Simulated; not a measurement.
# K4Se2As2, a composed functional: a self-consistent calculation at fixed positions

Program: an electronic-structure code (development build), plane waves with its own PAW datasets. The cell is a known structure type with other elements put in, then strained and with its atoms displaced. It was generated, and needn't be a real material.

## Input

Lengths are in Å, energies in eV and positions fractional. Keys for the starting density, mixing and convergence are left out.

```yaml
crystal:
  lattice:
    - [5.086088, 4.305583, 0.03568]
    - [4.991403, -4.192501, 0.060878]
    - [-0.061406, 0.019138, -6.444309]
  atoms:
    - { symbol: K, position: [0.665376, 0.906434, 0.694818] }
    - { symbol: K, position: [0.303346, 0.014252, 0.218871] }
    - { symbol: K, position: [0.974126, 0.711696, 0.317971] }
    - { symbol: K, position: [0.057428, 0.323384, 0.785884] }
    - { symbol: Se, position: [0.495439, 0.473022, 0.950644] }
    - { symbol: Se, position: [0.483903, 0.471421, 0.50024] }
    - { symbol: As, position: [0.205853, 0.759174, 0.771095] }
    - { symbol: As, position: [0.761613, 0.196822, 0.253622] }
kpoints:
  mp_grid: { grid: [2, 2, 2], shift: [0, 0, 0] }
magnetization:
  spin_polarized: false
scf:
  occupations: { method: fermi_dirac, width: 0.0113 }
hamiltonian:
  pseudopotentials: { kind: paw }
  xc: { exchange: pbe, correlation: pbe, exx: { coeff: 0.151 } }
basis:
  ecutwfc: 420
```

## Result

The hybrid ran on the mesh above. Its free energy and density were then corrected to a 3×3×3 mesh, by adding the change that a PBE run showed between the two meshes.

- Free energy: -26809.7059 eV per cell, -3351.2132 eV per atom (its zero depends on the PAW datasets)
- Valence electrons: 98
- k-points at the start of the run: 8
- Spin: not polarised

Electrons near each atom are the smooth valence density's integral over a sphere (radii in Å: K 1.40, Se 1.40, As 1.40). The spheres may overlap, only waves up to 11 Å⁻¹ are summed, and the values aren't ionic charges.

| Atom | Electrons |
|---|---|
| K 1 | 7.82 |
| K 2 | 7.82 |
| K 3 | 7.84 |
| K 4 | 7.83 |
| Se 5 | 14.74 |
| Se 6 | 14.72 |
| As 7 | 13.85 |
| As 8 | 13.77 |

Long-wave Fourier components of the smooth valence density, as its integral over the cell times exp(-iG·r), in electrons:

| h k l | d, Å | Re | Im |
|---|---|---|---|
| 1 0 0 | 6.568 | -16.1 | -3.48 |
| 0 0 1 | 6.443 | -1.73 | 4.57 |
| 0 1 0 | 6.424 | -14.7 | -0.25 |
| 1 1 0 | 5.037 | 34.7 | 11.0 |
| 1 0 -1 | 4.617 | -15.9 | -2.51 |
| 0 1 -1 | 4.588 | 16.0 | 6.99 |
| 1 0 1 | 4.582 | 16.7 | -7.54 |
| 0 1 1 | 4.511 | -15.8 | -13.3 |
| 1 -1 0 | 4.248 | 0.76 | -1.81 |
| 1 1 -1 | 4.006 | 1.33 | -5.05 |
| 1 1 1 | 3.932 | 3.21 | -7.25 |
| 1 -1 1 | 3.557 | -15.0 | 4.23 |
| 1 -1 -1 | 3.537 | 10.7 | -5.65 |
| 2 0 0 | 3.284 | 5.40 | -4.36 |

This state isn't known to be the ground state.
